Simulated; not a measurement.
# Si2Ag2Pr, r2SCAN: a self-consistent calculation at fixed positions

Program: an electronic-structure code (development build), plane waves with its own PAW datasets. The cell is a known structure type with other elements put in, at an estimated volume. It was generated, and needn't be a real material.

## Input

Lengths are in Å, energies in eV and positions fractional. Keys for the starting density, mixing and convergence are left out.

```yaml
crystal:
  lattice:
    - [0.0, 4.22911446, 0.0]
    - [4.22911446, 0.0, 0.0]
    - [2.11455672, 2.11455672, -5.45526215]
  atoms:
    - { symbol: Si, position: [0.375, 0.375, 0.25] }
    - { symbol: Si, position: [0.625, 0.625, 0.75] }
    - { symbol: Ag, position: [0.75, 0.25, 0.5] }
    - { symbol: Ag, position: [0.25, 0.75, 0.5] }
    - { symbol: Pr, position: [0.0, 0.0, 0.0] }
kpoints:
  mp_grid: { grid: [5, 5, 4], shift: [0.0, 0.0, 0.5] }
magnetization:
  spin_polarized: false
scf:
  occupations: { method: cold, width: 0.158 }
hamiltonian:
  pseudopotentials: { kind: paw }
  xc: r2scan
basis:
  ecutwfc: 500
```

## Result

- Free energy: -23434.9048 eV per cell, -4686.9810 eV per atom (its zero depends on the PAW datasets)
- Energy extrapolated to zero smearing: -23434.8738 eV per cell
- Valence electrons: 59
- k-points at the start of the run: 30
- Spin: not polarised

Electrons near each atom are the smooth valence density's integral over a sphere (radii in Å: Si 1.40, Ag 1.40, Pr 1.40). The spheres may overlap, only waves up to 11 Å⁻¹ are summed, and the values aren't ionic charges.

| Atom | Electrons |
|---|---|
| Si 1 | 3.42 |
| Si 2 | 3.42 |
| Ag 3 | 18.36 |
| Ag 4 | 18.36 |
| Pr 5 | 10.33 |

Long-wave Fourier components of the smooth valence density, as its integral over the cell times exp(-iG·r), in electrons:

| h k l | d, Å | Re | Im |
|---|---|---|---|
| 0 0 1 | 5.455 | -23.5 | 0.00 |
| 0 1 0 | 3.943 | 4.88 | 0.00 |
| 0 1 1 | 3.943 | 4.88 | 0.00 |
| 1 0 0 | 3.943 | 4.88 | 0.00 |
| 1 0 1 | 3.943 | 4.88 | 0.00 |
| 1 -1 0 | 2.990 | -17.7 | 0.00 |
| 1 1 1 | 2.990 | -17.7 | 0.00 |
| 0 1 2 | 2.757 | 6.01 | 0.00 |
| 0 1 -1 | 2.757 | 6.02 | 0.00 |
| 1 0 2 | 2.757 | 6.01 | 0.00 |
| 1 0 -1 | 2.757 | 6.02 | 0.00 |
| 0 0 2 | 2.728 | 26.5 | 0.00 |
| 1 1 0 | 2.622 | 27.1 | 0.00 |
| 1 1 2 | 2.622 | 27.1 | 0.00 |

This state isn't known to be the ground state.
